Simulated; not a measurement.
# Lu2H4W, PBEsol with spin-orbit coupling: a self-consistent calculation at fixed positions

Program: an electronic-structure code (development build), plane waves with its own PAW datasets. The cell is a crystal's, with a point defect. It was generated, and needn't be a real material.

## Input

Lengths are in Å, energies in eV and positions fractional. Keys for the starting density, mixing and convergence are left out.

```yaml
crystal:
  lattice:
    - [-5.516116, 2.715506, 2.774028]
    - [2.743977, 0.015624, 2.730241]
    - [2.744724, 2.673961, 0.014877]
  atoms:
    - { symbol: Lu, position: [0.997317, 0.013212, 0.954333] }
    - { symbol: Lu, position: [0.496278, 0.516383, 0.492835] }
    - { symbol: H, position: [0.149402, 0.419868, 0.359525] }
    - { symbol: H, position: [0.619631, 0.840914, 0.862041] }
    - { symbol: H, position: [0.364709, 0.091132, 0.119565] }
    - { symbol: H, position: [0.854905, 0.667455, 0.590206] }
    - { symbol: W, position: [0.277937, 0.786851, 0.838312], spin: 1, spin_axis: [-0.81779, 0.40259, 0.41126] }
kpoints:
  mp_grid: { grid: [3, 6, 6], shift: [0.0, 0.5, 0.0] }
magnetization:
  noncollinear: true
  spin_orbit: true
scf:
  occupations: { method: cold, width: 0.0202 }
hamiltonian:
  pseudopotentials: { kind: paw_fr }
  xc: pbesol
basis:
  ecutwfc: 420
```

## Result

- Free energy: -39597.0103 eV per cell, -5656.7158 eV per atom (its zero depends on the PAW datasets)
- Energy extrapolated to zero smearing: -39597.0103 eV per cell
- Valence electrons: 68
- k-points at the start of the run: 108
- Spin: spinor wavefunctions, with every site's spin moment under 0.01 μB

Electrons near each atom are the smooth valence density's integral over a sphere (radii in Å: Lu 1.40, H 0.66, W 1.40). The spheres may overlap, only waves up to 11 Å⁻¹ are summed, and the values aren't ionic charges.

| Atom | Electrons |
|---|---|
| Lu 1 | 23.11 |
| Lu 2 | 23.47 |
| H 3 | 0.62 |
| H 4 | 0.61 |
| H 5 | 0.66 |
| H 6 | 0.61 |
| W 7 | 13.02 |

Long-wave Fourier components of the smooth valence density, as its integral over the cell times exp(-iG·r), in electrons:

| h k l | d, Å | Re | Im |
|---|---|---|---|
| 1 0 0 | 6.343 | -2.31 | -12.1 |
| 1 -1 -1 | 3.304 | -5.26 | 1.51 |
| 0 1 0 | 3.278 | 1.92 | 8.88 |
| 0 0 1 | 3.229 | 3.53 | 11.0 |
| 2 0 0 | 3.171 | 27.6 | 4.14 |
| 0 1 1 | 3.150 | 29.6 | 8.09 |
| 1 0 -1 | 3.127 | 27.5 | -8.07 |
| 1 -1 0 | 3.126 | 27.5 | 3.54 |
| 2 -1 -1 | 2.751 | 35.9 | 1.97 |
| 1 1 0 | 2.737 | 36.2 | -5.01 |
| 1 0 1 | 2.680 | 33.7 | 1.23 |
| 2 0 -1 | 2.513 | -1.61 | 1.58 |
| 1 1 1 | 2.503 | 4.66 | 6.64 |
| 2 -1 0 | 2.490 | 0.91 | 5.43 |

This state isn't known to be the ground state.
